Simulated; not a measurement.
# Sr8N16Si8, a composed functional: a self-consistent calculation at fixed positions

Program: an electronic-structure code (development build), plane waves with its own PAW datasets. The cell is strained, with displaced atoms. It was generated, and needn't be a real material.

## Input

Lengths are in Å, energies in eV and positions fractional. Keys for the starting density, mixing and convergence are left out.

```yaml
crystal:
  lattice:
    - [6.028181, -0.029938, 0.116259]
    - [-2.152127, 7.484082, 5.117684]
    - [-2.078839, -7.449334, 5.099172]
  atoms:
    - { symbol: Sr, position: [0.340288, 0.880431, 0.312041] }
    - { symbol: Sr, position: [0.316599, 0.383615, 0.788916] }
    - { symbol: Sr, position: [0.663999, 0.194559, 0.125096] }
    - { symbol: Sr, position: [0.638556, 0.715773, 0.637201] }
    - { symbol: Sr, position: [0.686178, 0.644804, 0.220599] }
    - { symbol: Sr, position: [0.661099, 0.11892, 0.693538] }
    - { symbol: Sr, position: [0.352048, 0.315736, 0.382197] }
    - { symbol: Sr, position: [0.307942, 0.777955, 0.857165] }
    - { symbol: "N", position: [0.190154, 0.079554, 0.472293] }
    - { symbol: "N", position: [0.180591, 0.567804, 0.998386] }
    - { symbol: "N", position: [0.793113, 0.505531, 0.427141] }
    - { symbol: "N", position: [0.782239, 0.001868, 0.896617] }
    - { symbol: "N", position: [0.787412, 0.393748, 0.989069] }
    - { symbol: "N", position: [0.782709, 0.91048, 0.496118] }
    - { symbol: "N", position: [0.221144, 0.984788, 0.076949] }
    - { symbol: "N", position: [0.221357, 0.495831, 0.574024] }
    - { symbol: Si, position: [0.12304, 0.590679, 0.470037] }
    - { symbol: Si, position: [0.098329, 0.101357, 0.951992] }
    - { symbol: Si, position: [0.915243, 0.040021, 0.403379] }
    - { symbol: Si, position: [0.915247, 0.552627, 0.903837] }
    - { symbol: Si, position: [0.899015, 0.913071, 0.040249] }
    - { symbol: Si, position: [0.870737, 0.38335, 0.546488] }
    - { symbol: Si, position: [0.089439, 0.449827, 0.10885] }
    - { symbol: Si, position: [0.124369, 0.962841, 0.613357] }
    - { symbol: "N", position: [0.197802, 0.30759, 0.088944] }
    - { symbol: "N", position: [0.206567, 0.797503, 0.563195] }
    - { symbol: "N", position: [0.77781, 0.923945, 0.213074] }
    - { symbol: "N", position: [0.818421, 0.41751, 0.69437] }
    - { symbol: "N", position: [0.766655, 0.181203, 0.404023] }
    - { symbol: "N", position: [0.774808, 0.681806, 0.899509] }
    - { symbol: "N", position: [0.209752, 0.584766, 0.298923] }
    - { symbol: "N", position: [0.236488, 0.098545, 0.798279] }
kpoints:
  mp_grid: { grid: [3, 2, 2], shift: [0.0, 0.5, 0.5] }
magnetization:
  spin_polarized: false
scf:
  occupations: { method: gaussian, width: 0.2384 }
  lower_state_search: "off"
hamiltonian:
  pseudopotentials: { kind: paw }
  xc:
    exchange: { pbe: { weight: 1.0, kappa: 0.975, mu: 0.2233 } }
    correlation: lyp
basis:
  ecutwfc: 420
```

## Result

- Free energy: -39684.3851 eV per cell, -1240.1370 eV per atom (its zero depends on the PAW datasets)
- Energy extrapolated to zero smearing: -39684.3851 eV per cell
- Valence electrons: 192
- k-points at the start of the run: 6
- Spin: not polarised

Electrons near each atom are the smooth valence density's integral over a sphere (radii in Å: Sr 1.40, N 1.02, Si 1.40). The spheres may overlap, only waves up to 11 Å⁻¹ are summed, and the values aren't ionic charges.

| Atom | Electrons |
|---|---|
| Sr 1 | 8.10 |
| Sr 2 | 8.07 |
| Sr 3 | 8.08 |
| Sr 4 | 8.12 |
| Sr 5 | 8.04 |
| Sr 6 | 8.10 |
| Sr 7 | 8.12 |
| Sr 8 | 8.07 |
| N 9 | 5.21 |
| N 10 | 5.25 |
| N 11 | 4.99 |
| N 12 | 5.04 |
| N 13 | 4.99 |
| N 14 | 5.00 |
| N 15 | 4.96 |
| N 16 | 5.19 |
| Si 17 | 5.84 |
| Si 18 | 4.86 |
| Si 19 | 6.39 |
| Si 20 | 5.86 |
| Si 21 | 4.52 |
| Si 22 | 5.91 |
| Si 23 | 6.09 |
| Si 24 | 5.14 |
| N 25 | 5.18 |
| N 26 | 5.15 |
| N 27 | 5.08 |
| N 28 | 5.35 |
| N 29 | 5.07 |
| N 30 | 5.07 |
| N 31 | 5.13 |
| N 32 | 5.12 |

Long-wave Fourier components of the smooth valence density, as the integral over the cell of the density times exp(-iG·r), in electrons:

| h k l | d, Å | Re | Im |
|---|---|---|---|
| 0 1 0 | 8.488 | 0.03 | 0.57 |
| 0 0 1 | 8.466 | -4.71 | 1.18 |
| 0 1 -1 | 7.466 | -0.35 | -0.01 |
| 1 0 0 | 5.614 | 4.13 | -0.63 |
| 1 -1 0 | 5.522 | -3.98 | 4.76 |
| 1 0 -1 | 5.483 | 2.52 | 0.59 |
| 0 1 1 | 5.148 | -1.58 | -4.44 |
| 1 -1 -1 | 4.755 | -0.57 | -0.23 |
| 1 -1 1 | 4.505 | -1.28 | -1.65 |
| 0 2 -1 | 4.486 | -2.19 | -1.28 |
| 0 1 -2 | 4.477 | 1.27 | -3.13 |
| 1 1 -1 | 4.470 | -5.69 | 0.09 |
| 0 2 0 | 4.244 | 9.19 | 0.27 |
| 0 0 2 | 4.233 | 5.53 | 4.88 |

This state isn't known to be the ground state.
